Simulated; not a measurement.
# Cd2H4O4, PBE: a self-consistent calculation at fixed positions

Program: an electronic-structure code (development build), plane waves with its own PAW datasets. The cell is strained, with displaced atoms. It was generated, and needn't be a real material.

## Input

Lengths are in Å, energies in eV and positions fractional. Keys for the starting density, mixing and convergence are left out.

```yaml
crystal:
  lattice:
    - [-0.111078, -0.012248, 3.484958]
    - [5.717758, 0.038722, -0.033158]
    - [2.838285, 5.040953, 1.708428]
  atoms:
    - { symbol: Cd, position: [0.845098, 0.856414, 0.306052] }
    - { symbol: Cd, position: [0.155055, 0.153131, 0.697174] }
    - { symbol: H, position: [0.143857, 0.689587, 0.668208] }
    - { symbol: H, position: [0.844604, 0.342116, 0.318619] }
    - { symbol: H, position: [0.854091, 0.523312, 0.971663] }
    - { symbol: O, position: [0.488202, 0.138246, 0.991594] }
    - { symbol: O, position: [0.23478, 0.604889, 0.548536] }
    - { symbol: O, position: [0.775888, 0.14924, 0.452214] }
    - { symbol: H, position: [0.232875, 0.672944, 0.990622] }
    - { symbol: O, position: [0.953939, 0.673662, 0.002975] }
kpoints:
  mp_grid: { grid: [6, 4, 4], shift: [0.0, 0.0, 0.5] }
magnetization:
  spin_polarized: false
scf:
  occupations: { method: fermi_dirac }
  lower_state_search: "off"
hamiltonian:
  pseudopotentials: { kind: paw }
  xc: pbe
basis:
  ecutwfc: 420
```

## Result

- Free energy: -18840.1761 eV per cell, -1884.0176 eV per atom (its zero depends on the PAW datasets)
- Energy extrapolated to zero smearing: -18840.1730 eV per cell
- Valence electrons: 68
- k-points at the start of the run: 48
- Spin: not polarised

Electrons near each atom are the smooth valence density's integral over a sphere (radii in Å: Cd 1.40, H 0.66, O 0.95). The spheres may overlap, only waves up to 11 Å⁻¹ are summed, and the values aren't ionic charges.

| Atom | Electrons |
|---|---|
| Cd 1 | 18.72 |
| Cd 2 | 18.72 |
| H 3 | 0.92 |
| H 4 | 1.04 |
| H 5 | 0.88 |
| O 6 | 5.48 |
| O 7 | 5.76 |
| O 8 | 5.83 |
| H 9 | 1.08 |
| O 10 | 5.97 |

Long-wave Fourier components of the smooth valence density, as its integral over the cell times exp(-iG·r), in electrons:

| h k l | d, Å | Re | Im |
|---|---|---|---|
| 0 0 1 | 5.027 | -10.1 | 0.47 |
| 0 1 1 | 4.996 | 17.1 | -0.68 |
| 0 1 0 | 4.939 | 18.5 | -0.44 |
| 1 0 0 | 3.299 | 18.1 | 0.86 |
| 1 0 1 | 3.285 | 19.1 | 0.39 |
| 1 -1 0 | 3.026 | 15.5 | -1.22 |
| 1 1 1 | 2.926 | 12.6 | -0.74 |
| 0 1 2 | 2.908 | -21.1 | 5.27 |
| 0 1 -1 | 2.874 | -21.5 | 3.94 |
| 0 2 1 | 2.857 | 24.4 | -1.33 |
| 1 -1 -1 | 2.607 | -7.30 | -13.2 |
| 1 -1 1 | 2.578 | -4.87 | -13.1 |
| 1 1 2 | 2.530 | -7.79 | 10.8 |
| 1 1 0 | 2.528 | -7.27 | 11.0 |

This state isn't known to be the ground state.
